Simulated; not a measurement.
# Ag2Te4Al2, revPBE with spin-orbit coupling: a self-consistent calculation at fixed positions

Program: an electronic-structure code (development build), plane waves with its own PAW datasets. The cell is a known structure type with other elements put in, then strained and with its atoms displaced. It was generated, and needn't be a real material.

## Input

Lengths are in Å, energies in eV and positions fractional. Keys for the starting density, mixing and convergence are left out.

```yaml
crystal:
  lattice:
    - [-0.001749, 6.417647, -0.000736]
    - [6.405616, -0.001749, 0.005204]
    - [3.197237, 3.208613, -5.806542]
  atoms:
    - { symbol: Ag, position: [0.003176, 0.010778, 0.004394] }
    - { symbol: Ag, position: [0.736614, 0.26253, 0.496508] }
    - { symbol: Te, position: [0.375412, 0.397538, 0.740719] }
    - { symbol: Te, position: [0.58925, 0.114287, 0.274141] }
    - { symbol: Te, position: [0.864009, 0.846704, 0.746149] }
    - { symbol: Te, position: [0.149963, 0.629322, 0.246143] }
    - { symbol: Al, position: [0.48311, 0.488781, 0.992707] }
    - { symbol: Al, position: [0.259573, 0.731496, 0.514422] }
kpoints:
  mp_grid: { grid: [3, 3, 3], shift: [0.0, 0.0, 0.0] }
magnetization:
  noncollinear: true
  spin_orbit: true
scf:
  occupations: { method: fermi_dirac, width: 0.034 }
hamiltonian:
  pseudopotentials: { kind: paw_fr }
  xc: revpbe
basis:
  ecutwfc: 420
```

## Result

- Free energy: -44234.7148 eV per cell, -5529.3394 eV per atom (its zero depends on the PAW datasets)
- Energy extrapolated to zero smearing: -44234.7148 eV per cell
- Valence electrons: 108
- k-points at the start of the run: 14
- Spin: spinor wavefunctions, with every site's spin moment under 0.01 μB

Electrons near each atom are the smooth valence density's integral over a sphere (radii in Å: Ag 1.40, Te 1.40, Al 1.40). The spheres may overlap, only waves up to 11 Å⁻¹ are summed, and the values aren't ionic charges.

| Atom | Electrons |
|---|---|
| Ag 1 | 18.03 |
| Ag 2 | 18.10 |
| Te 3 | 14.37 |
| Te 4 | 14.24 |
| Te 5 | 14.18 |
| Te 6 | 14.22 |
| Al 7 | 2.09 |
| Al 8 | 2.19 |

Long-wave Fourier components of the smooth valence density, as the integral over the cell of the density times exp(-iG·r), in electrons:

| h k l | d, Å | Re | Im |
|---|---|---|---|
| 0 0 1 | 5.809 | -2.84 | -0.48 |
| 1 0 1 | 5.618 | 14.7 | -14.3 |
| 1 0 0 | 5.617 | 9.28 | 11.3 |
| 0 1 0 | 5.613 | 11.2 | -12.2 |
| 0 1 1 | 5.606 | 12.6 | 11.1 |
| 1 -1 0 | 4.535 | 0.28 | -1.47 |
| 1 1 1 | 4.532 | 0.09 | -4.39 |
| 1 -1 1 | 3.577 | 29.5 | 45.6 |
| 1 1 0 | 3.575 | 27.6 | 41.1 |
| 1 -1 -1 | 3.572 | 30.7 | -39.4 |
| 1 1 2 | 3.572 | 30.9 | -43.8 |
| 0 1 -1 | 3.316 | 14.9 | 16.6 |
| 1 0 2 | 3.316 | 11.3 | 11.8 |
| 1 0 -1 | 3.315 | 18.8 | -15.6 |

This state isn't known to be the ground state.
